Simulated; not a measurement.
# Y4Mg2Se8, r2SCAN: a self-consistent calculation at fixed positions

Program: an electronic-structure code (development build), plane waves with its own PAW datasets. The cell is a known structure type with other elements put in, then strained and with its atoms displaced. It was generated, and needn't be a real material.

## Input

Lengths are in Å, energies in eV and positions fractional. Keys for the starting density, mixing and convergence are left out.

```yaml
crystal:
  lattice:
    - [-0.037052, 5.828933, 5.88219]
    - [5.889328, -0.049237, 5.894375]
    - [5.795024, 5.746814, 0.045067]
  atoms:
    - { symbol: "Y", position: [0.633808, 0.603804, 0.619556] }
    - { symbol: "Y", position: [0.17047, 0.624546, 0.612177] }
    - { symbol: "Y", position: [0.639762, 0.6268, 0.113555] }
    - { symbol: "Y", position: [0.623482, 0.134957, 0.616725] }
    - { symbol: Mg, position: [0.992412, 0.984458, 0.037924] }
    - { symbol: Mg, position: [0.267794, 0.254201, 0.231916] }
    - { symbol: Se, position: [0.380849, 0.365727, 0.379748] }
    - { symbol: Se, position: [0.389481, 0.872658, 0.878621] }
    - { symbol: Se, position: [0.378356, 0.374904, 0.880405] }
    - { symbol: Se, position: [0.903825, 0.370928, 0.858841] }
    - { symbol: Se, position: [0.87488, 0.374393, 0.390849] }
    - { symbol: Se, position: [0.884099, 0.881043, 0.857269] }
    - { symbol: Se, position: [0.362455, 0.880241, 0.385548] }
    - { symbol: Se, position: [0.875366, 0.862481, 0.389861] }
kpoints:
  mp_grid: { grid: [3, 3, 3], shift: [0.0, 0.0, 0.5] }
magnetization:
  spin_polarized: false
scf:
  occupations: { method: fermi_dirac, width: 0.068 }
  lower_state_search: "off"
hamiltonian:
  pseudopotentials: { kind: paw }
  xc: r2scan
basis:
  ecutwfc: 500
```

## Result

- Free energy: -63143.2789 eV per cell, -4510.2342 eV per atom (its zero depends on the PAW datasets)
- Energy extrapolated to zero smearing: -63143.2789 eV per cell
- Valence electrons: 192
- k-points at the start of the run: 14
- Spin: not polarised

Electrons near each atom are the smooth valence density's integral over a sphere (radii in Å: Y 1.40, Mg 1.40, Se 1.40). The spheres may overlap, only waves up to 11 Å⁻¹ are summed, and the values aren't ionic charges.

| Atom | Electrons |
|---|---|
| Y 1 | 8.74 |
| Y 2 | 8.77 |
| Y 3 | 8.69 |
| Y 4 | 8.73 |
| Mg 5 | 8.98 |
| Mg 6 | 9.06 |
| Se 7 | 15.18 |
| Se 8 | 15.12 |
| Se 9 | 15.25 |
| Se 10 | 15.10 |
| Se 11 | 15.19 |
| Se 12 | 15.14 |
| Se 13 | 15.20 |
| Se 14 | 15.20 |

Long-wave Fourier components of the smooth valence density, as its integral over the cell times exp(-iG·r), in electrons:

| h k l | d, Å | Re | Im |
|---|---|---|---|
| 0 1 0 | 6.810 | -4.51 | 2.76 |
| 1 0 0 | 6.792 | -4.19 | 1.76 |
| 1 1 1 | 6.734 | -5.85 | -2.65 |
| 0 0 1 | 6.665 | -8.15 | 5.78 |
| 1 1 0 | 5.865 | 0.27 | 2.28 |
| 0 1 1 | 5.859 | 1.40 | -1.76 |
| 1 0 1 | 5.811 | -1.97 | -1.63 |
| 1 -1 0 | 4.173 | 16.2 | -1.65 |
| 1 2 1 | 4.166 | 15.7 | -4.85 |
| 2 1 1 | 4.140 | 16.3 | 1.96 |
| 1 0 -1 | 4.125 | 15.0 | -2.57 |
| 0 1 -1 | 4.116 | 15.1 | 1.95 |
| 1 1 2 | 4.080 | 15.0 | -6.84 |
| 0 2 1 | 3.561 | 12.4 | 14.9 |

This state isn't known to be the ground state.
